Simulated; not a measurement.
# TaCuN2, LDA +U with spin-orbit coupling: a self-consistent calculation at fixed positions

Program: an electronic-structure code (development build), plane waves with its own PAW datasets. The cell matches entry 4030363 of the Crystallography Open Database, at 1.005 times its volume per atom.

## Input

Lengths are in Å, energies in eV and positions fractional. Keys for the starting density, mixing and convergence are left out.

```yaml
crystal:
  lattice:
    - [3.141364, 0.0, 0.0]
    - [-1.570682, 2.720505, 0.0]
    - [0.0, -1.813667, 5.822613]
  atoms:
    - { symbol: Ta, position: [0.5, 0.0, 0.5] }
    - { symbol: Cu, position: [0.0, 0.0, 0.0], spin: 1, spin_axis: [0.0, -0.29739, 0.95475] }
    - { symbol: "N", position: [0.119, 0.238, 0.357] }
    - { symbol: "N", position: [0.881, 0.762, 0.643] }
kpoints:
  mp_grid: { grid: [7, 7, 3], shift: [0.0, 0.0, 0.5] }
magnetization:
  noncollinear: true
  spin_orbit: true
scf:
  occupations: { method: fermi_dirac }
hamiltonian:
  pseudopotentials: { kind: paw_fr }
  xc: lda
  hubbard:
    projectors: all-electron-ortho-atomic
    sites: [{ species: Cu, l: d, u_eff: 2.1 }]
basis:
  ecutwfc: 420
```

## Result

- Free energy: -17008.8034 eV per cell, -4252.2009 eV per atom (its zero depends on the PAW datasets)
- Energy extrapolated to zero smearing: -17008.8031 eV per cell
- Valence electrons: 42
- k-points at the start of the run: 44
- Spin: spinor wavefunctions, with every site's spin moment under 0.01 μB

Electrons near each atom are the smooth valence density's integral over a sphere (radii in Å: Ta 1.40, Cu 1.40, N 1.02). The spheres may overlap, only waves up to 11 Å⁻¹ are summed, and the values aren't ionic charges.

| Atom | Electrons |
|---|---|
| Ta 1 | 12.22 |
| Cu 2 | 18.36 |
| N 3 | 5.17 |
| N 4 | 5.17 |

Eigenvalues of the Hubbard occupation matrices (spin and orbital together):

- Cu 2 3d: 0.91 0.91 0.99 0.99 0.99 0.99 1.00 1.00 1.00 1.00

Long-wave Fourier components of the smooth valence density, as its integral over the cell times exp(-iG·r), in electrons:

| h k l | d, Å | Re | Im |
|---|---|---|---|
| 0 0 1 | 5.823 | 1.34 | 0.00 |
| 0 0 2 | 2.911 | 19.2 | 0.00 |
| 0 1 -1 | 2.688 | 12.8 | 0.00 |
| 1 0 0 | 2.688 | 12.8 | 0.00 |
| 1 -1 0 | 2.688 | 12.8 | 0.00 |
| 0 1 0 | 2.597 | 19.4 | 0.00 |
| 1 0 -1 | 2.597 | 19.4 | 0.00 |
| 1 -1 1 | 2.597 | 19.4 | 0.00 |
| 0 1 -2 | 2.309 | 12.0 | 0.00 |
| 1 0 1 | 2.309 | 12.0 | 0.00 |
| 1 -1 -1 | 2.309 | 12.0 | 0.00 |
| 0 1 1 | 2.147 | 4.09 | 0.00 |
| 1 0 -2 | 2.147 | 4.09 | 0.00 |
| 1 -1 2 | 2.147 | 4.09 | 0.00 |

This state isn't known to be the ground state.
